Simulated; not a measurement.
# Rh4Si4Dy2, PBE: a self-consistent calculation at fixed positions

Program: an electronic-structure code (development build), plane waves with its own PAW datasets. The cell is strained, with displaced atoms. It was generated, and needn't be a real material.

## Input

Lengths are in Å, energies in eV and positions fractional. Keys for the starting density, mixing and convergence are left out.

```yaml
crystal:
  lattice:
    - [0.001977, 7.836247, -0.001487]
    - [3.919518, 0.000988, 0.000555]
    - [1.959568, 1.960474, -4.83889]
  atoms:
    - { symbol: Rh, position: [0.3892, 0.275149, 0.521638] }
    - { symbol: Rh, position: [0.879107, 0.279604, 0.517364] }
    - { symbol: Rh, position: [0.099086, 0.73887, 0.498947] }
    - { symbol: Rh, position: [0.610467, 0.718671, 0.525165] }
    - { symbol: Si, position: [0.157745, 0.336577, 0.289656] }
    - { symbol: Si, position: [0.677688, 0.354746, 0.269684] }
    - { symbol: Si, position: [0.30112, 0.592046, 0.755514] }
    - { symbol: Si, position: [0.810946, 0.576901, 0.761469] }
    - { symbol: Dy, position: [0.000282, 0.966, 0.98497] }
    - { symbol: Dy, position: [0.484056, 0.977999, 0.983759] }
kpoints:
  mp_grid: { grid: [3, 5, 4], shift: [0.5, 0.0, 0.0] }
magnetization:
  spin_polarized: false
scf:
  occupations: { method: fermi_dirac }
  lower_state_search: "off"
hamiltonian:
  pseudopotentials: { kind: paw }
  xc: pbe
basis:
  ecutwfc: 420
```

## Result

- Free energy: -49363.9143 eV per cell, -4936.3914 eV per atom (its zero depends on the PAW datasets)
- Energy extrapolated to zero smearing: -49363.1464 eV per cell
- Valence electrons: 124
- k-points at the start of the run: 31
- Spin: not polarised

Electrons near each atom are the smooth valence density's integral over a sphere (radii in Å: Rh 1.40, Si 1.40, Dy 1.40). The spheres may overlap, only waves up to 11 Å⁻¹ are summed, and the values aren't ionic charges.

| Atom | Electrons |
|---|---|
| Rh 1 | 17.04 |
| Rh 2 | 17.22 |
| Rh 3 | 17.11 |
| Rh 4 | 16.94 |
| Si 5 | 4.66 |
| Si 6 | 4.31 |
| Si 7 | 4.49 |
| Si 8 | 4.79 |
| Dy 9 | 18.06 |
| Dy 10 | 18.04 |

Long-wave Fourier components of the smooth valence density, as its integral over the cell times exp(-iG·r), in electrons:

| h k l | d, Å | Re | Im |
|---|---|---|---|
| 1 0 0 | 7.263 | 0.67 | -0.09 |
| 1 0 1 | 4.982 | -1.14 | -5.12 |
| 0 0 1 | 4.839 | -24.1 | 8.89 |
| 0 1 0 | 3.633 | 15.8 | 4.04 |
| 0 1 1 | 3.632 | 31.9 | 6.32 |
| 2 0 1 | 3.632 | 12.8 | 5.43 |
| 2 0 0 | 3.631 | 33.1 | 2.77 |
| 1 0 -1 | 3.470 | 0.61 | -0.40 |
| 1 1 1 | 3.450 | 0.38 | -1.46 |
| 1 -1 0 | 3.449 | 0.42 | -5.05 |
| 1 1 0 | 3.081 | 0.94 | -0.78 |
| 1 -1 -1 | 3.079 | -0.49 | -1.32 |
| 2 1 1 | 2.772 | -11.8 | 11.5 |
| 2 -1 0 | 2.770 | -12.7 | -5.58 |

This state isn't known to be the ground state.
